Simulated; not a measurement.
# Ca4Au4Pb2, LDA: a self-consistent calculation at fixed positions

Program: an electronic-structure code (development build), plane waves with its own PAW datasets. The cell matches entry 8100914 of the Crystallography Open Database, at 1.033 times its volume per atom.

## Input

Lengths are in Å, energies in eV and positions fractional. Keys for the starting density, mixing and convergence are left out.

```yaml
crystal:
  lattice:
    - [8.12428707, 0.0, 0.0]
    - [0.0, 8.12428707, 0.0]
    - [0.0, 0.0, 3.86646526]
  atoms:
    - { symbol: Ca, position: [0.1733, 0.6733, 0.5] }
    - { symbol: Ca, position: [0.3267, 0.1733, 0.5] }
    - { symbol: Ca, position: [0.8267, 0.3267, 0.5] }
    - { symbol: Ca, position: [0.6733, 0.8267, 0.5] }
    - { symbol: Au, position: [0.62284, 0.12284, 0.0] }
    - { symbol: Au, position: [0.87716, 0.62284, 0.0] }
    - { symbol: Au, position: [0.37716, 0.87716, 0.0] }
    - { symbol: Au, position: [0.12284, 0.37716, 0.0] }
    - { symbol: Pb, position: [0.0, 0.0, 0.0] }
    - { symbol: Pb, position: [0.5, 0.5, 0.0] }
kpoints:
  mp_grid: { grid: [3, 3, 5], shift: [0.0, 0.0, 0.0] }
magnetization:
  spin_polarized: false
scf:
  occupations: { method: fermi_dirac }
hamiltonian:
  pseudopotentials: { kind: paw }
  xc: lda
basis:
  ecutwfc: 420
```

## Result

- Free energy: -81761.7451 eV per cell, -8176.1745 eV per atom (its zero depends on the PAW datasets)
- Energy extrapolated to zero smearing: -81761.6216 eV per cell
- Valence electrons: 144
- k-points at the start of the run: 9
- Spin: not polarised

Electrons near each atom are the smooth valence density's integral over a sphere (radii in Å: Ca 1.40, Au 1.40, Pb 1.40). The spheres may overlap, only waves up to 11 Å⁻¹ are summed, and the values aren't ionic charges.

| Atom | Electrons |
|---|---|
| Ca 1 | 8.45 |
| Ca 2 | 8.45 |
| Ca 3 | 8.45 |
| Ca 4 | 8.45 |
| Au 5 | 17.85 |
| Au 6 | 17.85 |
| Au 7 | 17.85 |
| Au 8 | 17.85 |
| Pb 9 | 12.01 |
| Pb 10 | 12.01 |

Long-wave Fourier components of the smooth valence density, as its integral over the cell times exp(-iG·r), in electrons:

| h k l | d, Å | Re | Im |
|---|---|---|---|
| 1 1 0 | 5.745 | -18.0 | 0.00 |
| 1 -1 0 | 5.745 | -18.0 | 0.00 |
| 0 2 0 | 4.062 | 5.11 | 0.00 |
| 2 0 0 | 4.062 | 5.11 | 0.00 |
| 0 0 1 | 3.866 | 48.3 | 0.00 |
| 1 2 0 | 3.633 | 19.1 | 0.00 |
| 1 -2 0 | 3.633 | -19.1 | 0.00 |
| 2 1 0 | 3.633 | -19.1 | 0.00 |
| 2 -1 0 | 3.633 | 19.1 | 0.00 |
| 1 1 1 | 3.208 | -4.36 | 0.00 |
| 1 1 -1 | 3.208 | -4.36 | 0.00 |
| 1 -1 1 | 3.208 | -4.36 | 0.00 |
| 1 -1 -1 | 3.208 | -4.36 | 0.00 |
| 2 2 0 | 2.872 | 21.3 | 0.00 |

This state isn't known to be the ground state.
